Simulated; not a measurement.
# Pt4As8, PBE: a self-consistent calculation at fixed positions

Program: an electronic-structure code (development build), plane waves with its own PAW datasets. The cell matches entry 5910121 of the Crystallography Open Database, at 0.973 times its volume per atom.

## Input

Lengths are in Å, energies in eV and positions fractional. Keys for the starting density, mixing and convergence are left out.

```yaml
crystal:
  lattice:
    - [5.896072, 0.0, 0.0]
    - [0.0, 5.896072, 0.0]
    - [0.0, 0.0, 5.896072]
  atoms:
    - { symbol: Pt, position: [0.0, 0.0, 0.0] }
    - { symbol: Pt, position: [0.5, 0.0, 0.5] }
    - { symbol: Pt, position: [0.5, 0.5, 0.0] }
    - { symbol: Pt, position: [0.0, 0.5, 0.5] }
    - { symbol: As, position: [0.384, 0.384, 0.384] }
    - { symbol: As, position: [0.116, 0.616, 0.884] }
    - { symbol: As, position: [0.884, 0.116, 0.616] }
    - { symbol: As, position: [0.616, 0.884, 0.116] }
    - { symbol: As, position: [0.616, 0.616, 0.616] }
    - { symbol: As, position: [0.884, 0.384, 0.116] }
    - { symbol: As, position: [0.116, 0.884, 0.384] }
    - { symbol: As, position: [0.384, 0.116, 0.884] }
kpoints:
  mp_grid: { grid: [3, 3, 3], shift: [0.5, 0.5, 0.5] }
magnetization:
  spin_polarized: false
scf:
  occupations: { method: fermi_dirac }
  lower_state_search: "off"
hamiltonian:
  pseudopotentials: { kind: paw }
  xc: pbe
basis:
  ecutwfc: 420
```

## Result

- Free energy: -88946.7246 eV per cell, -7412.2270 eV per atom (its zero depends on the PAW datasets)
- Energy extrapolated to zero smearing: -88946.7226 eV per cell
- Valence electrons: 192
- k-points at the start of the run: 4
- Spin: not polarised

Electrons near each atom are the smooth valence density's integral over a sphere (radii in Å: Pt 1.40, As 1.40). The spheres may overlap, only waves up to 11 Å⁻¹ are summed, and the values aren't ionic charges.

| Atom | Electrons |
|---|---|
| Pt 1 | 17.36 |
| Pt 2 | 17.36 |
| Pt 3 | 17.36 |
| Pt 4 | 17.36 |
| As 5 | 14.39 |
| As 6 | 14.39 |
| As 7 | 14.39 |
| As 8 | 14.39 |
| As 9 | 14.39 |
| As 10 | 14.39 |
| As 11 | 14.39 |
| As 12 | 14.39 |

Long-wave Fourier components of the smooth valence density, as its integral over the cell times exp(-iG·r), in electrons:

| h k l | d, Å | Re | Im |
|---|---|---|---|
| 1 1 1 | 3.404 | 12.2 | 0.00 |
| 1 1 -1 | 3.404 | 12.2 | 0.00 |
| 1 -1 1 | 3.404 | 12.2 | 0.00 |
| 1 -1 -1 | 3.404 | 12.2 | 0.00 |
| 0 0 2 | 2.948 | 51.7 | 0.00 |
| 0 2 0 | 2.948 | 51.7 | 0.00 |
| 2 0 0 | 2.948 | 51.7 | 0.00 |
| 0 2 1 | 2.637 | 48.4 | 0.00 |
| 0 2 -1 | 2.637 | -48.4 | 0.00 |
| 1 0 2 | 2.637 | 48.4 | 0.00 |
| 1 0 -2 | 2.637 | -48.4 | 0.00 |
| 2 1 0 | 2.637 | 48.4 | 0.00 |
| 2 -1 0 | 2.637 | -48.4 | 0.00 |
| 1 1 2 | 2.407 | -33.6 | 0.00 |

This state isn't known to be the ground state.
